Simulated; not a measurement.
# S2Au4, r2SCAN: a self-consistent calculation at fixed positions

Program: an electronic-structure code (development build), plane waves with its own PAW datasets. The cell is a slab in vacuum. It was generated, and needn't be a real material.

## Input

Lengths are in Å, energies in eV and positions fractional. Keys for the starting density, mixing and convergence are left out.

```yaml
crystal:
  lattice:
    - [5.089945, 0.0, 0.0]
    - [0.014053, 5.046148, 0.0]
    - [0.0, 0.0, 20.72885858]
  atoms:
    - { symbol: S, position: [0.005446, 0.007083, 0.53136888] }
    - { symbol: S, position: [0.494754, 0.500986, 0.41005635] }
    - { symbol: Au, position: [0.259799, 0.240241, 0.58834492] }
    - { symbol: Au, position: [0.256813, 0.743739, 0.47001277] }
    - { symbol: Au, position: [0.761263, 0.748975, 0.58994366] }
    - { symbol: Au, position: [0.746568, 0.252844, 0.4704587] }
kpoints:
  mp_grid: { grid: [4, 4, 1], shift: [0.0, 0.5, 0.0] }
magnetization:
  spin_polarized: false
scf:
  occupations: { method: fermi_dirac }
  lower_state_search: "off"
hamiltonian:
  pseudopotentials: { kind: paw }
  xc: r2scan
efield:
  axis: 3
  dipole_correction: true
basis:
  ecutwfc: 500
```

## Result

- Free energy: -54461.6506 eV per cell, -9076.9418 eV per atom (its zero depends on the PAW datasets)
- Energy extrapolated to zero smearing: -54461.6073 eV per cell
- Valence electrons: 88
- k-points at the start of the run: 8
- Spin: not polarised

Electrons near each atom are the smooth valence density's integral over a sphere (radii in Å: S 1.32, Au 1.40). The spheres may overlap, only waves up to 11 Å⁻¹ are summed, and the values aren't ionic charges.

| Atom | Electrons |
|---|---|
| S 1 | 6.20 |
| S 2 | 5.66 |
| Au 3 | 17.89 |
| Au 4 | 18.12 |
| Au 5 | 17.83 |
| Au 6 | 18.08 |

Long-wave Fourier components of the smooth valence density, as its integral over the cell times exp(-iG·r), in electrons:

| h k l | d, Å | Re | Im |
|---|---|---|---|
| 0 0 1 | 20.729 | -79.5 | 10.9 |
| 0 0 2 | 10.364 | 57.1 | -16.4 |
| 0 0 3 | 6.910 | -28.9 | 13.6 |
| 0 0 4 | 5.182 | 3.90 | -3.09 |
| 1 0 0 | 5.090 | -0.89 | -0.30 |
| 0 1 0 | 5.046 | -0.06 | -0.12 |
| 1 0 1 | 4.943 | 0.10 | 3.93 |
| 1 0 -1 | 4.943 | 0.54 | -3.25 |
| 0 1 1 | 4.903 | -0.47 | 4.14 |
| 0 1 -1 | 4.903 | -0.33 | -3.69 |
| 1 0 2 | 4.569 | 1.36 | -6.41 |
| 1 0 -2 | 4.569 | 0.81 | 5.57 |
| 0 1 2 | 4.537 | 1.52 | -6.98 |
| 0 1 -2 | 4.537 | 1.49 | 6.07 |

This state isn't known to be the ground state.
